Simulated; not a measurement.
# CdRb2Se2O6, r2SCAN: a self-consistent calculation at fixed positions

Program: an electronic-structure code (development build), plane waves with its own PAW datasets. The cell is strained, with displaced atoms. It was generated, and needn't be a real material.

## Input

Lengths are in Å, energies in eV and positions fractional. Keys for the starting density, mixing and convergence are left out.

```yaml
crystal:
  lattice:
    - [5.715516, -0.001534, 0.033589]
    - [-2.859086, 5.041101, 0.001237]
    - [-2.819904, 1.704617, 6.466243]
  atoms:
    - { symbol: Cd, position: [0.005426, 0.009627, 0.993172] }
    - { symbol: Rb, position: [0.791424, 0.179422, 0.406022] }
    - { symbol: Rb, position: [0.199527, 0.797641, 0.5901] }
    - { symbol: Se, position: [0.621585, 0.378541, 0.872436] }
    - { symbol: Se, position: [0.365078, 0.619378, 0.123817] }
    - { symbol: O, position: [0.72642, 0.252262, 0.771187] }
    - { symbol: O, position: [0.744642, 0.714514, 0.775397] }
    - { symbol: O, position: [0.278888, 0.249285, 0.771264] }
    - { symbol: O, position: [0.264831, 0.771596, 0.221533] }
    - { symbol: O, position: [0.732569, 0.752812, 0.22952] }
    - { symbol: O, position: [0.253392, 0.28478, 0.225873] }
kpoints:
  mp_grid: { grid: [4, 4, 3], shift: [0.0, 0.0, 0.5] }
magnetization:
  spin_polarized: false
scf:
  occupations: { method: fermi_dirac, width: 0.0819 }
  lower_state_search: "off"
hamiltonian:
  pseudopotentials: { kind: paw }
  xc: r2scan
basis:
  ecutwfc: 500
```

## Result

- Free energy: -29191.3392 eV per cell, -2653.7581 eV per atom (its zero depends on the PAW datasets)
- Energy extrapolated to zero smearing: -29191.3392 eV per cell
- Valence electrons: 106
- k-points at the start of the run: 26
- Spin: not polarised

Electrons near each atom are the smooth valence density's integral over a sphere (radii in Å: Cd 1.40, Rb 1.40, Se 1.40, O 0.95). The spheres may overlap, only waves up to 11 Å⁻¹ are summed, and the values aren't ionic charges.

| Atom | Electrons |
|---|---|
| Cd 1 | 18.64 |
| Rb 2 | 7.48 |
| Rb 3 | 7.48 |
| Se 4 | 17.44 |
| Se 5 | 16.74 |
| O 6 | 5.86 |
| O 7 | 5.83 |
| O 8 | 5.81 |
| O 9 | 5.76 |
| O 10 | 5.68 |
| O 11 | 5.82 |

Long-wave Fourier components of the smooth valence density, as its integral over the cell times exp(-iG·r), in electrons:

| h k l | d, Å | Re | Im |
|---|---|---|---|
| 0 0 1 | 6.477 | 30.9 | 0.88 |
| 0 1 0 | 4.870 | 0.52 | -0.84 |
| 1 0 0 | 4.832 | -1.14 | -1.15 |
| 1 -1 -1 | 4.810 | -0.73 | -1.13 |
| 0 1 1 | 4.487 | 16.4 | -1.77 |
| 1 -1 0 | 4.439 | 17.3 | -0.53 |
| 1 0 -1 | 4.400 | 17.6 | -0.86 |
| 1 0 1 | 3.498 | -15.5 | -1.85 |
| 0 1 -1 | 3.485 | -16.5 | -0.25 |
| 1 -1 -2 | 3.463 | -16.2 | -0.68 |
| 0 0 2 | 3.238 | -9.23 | 1.00 |
| 0 1 2 | 3.088 | 40.7 | 1.52 |
| 1 -1 1 | 3.072 | 42.2 | 1.20 |
| 1 0 -2 | 3.041 | 42.9 | -1.32 |

This state isn't known to be the ground state.
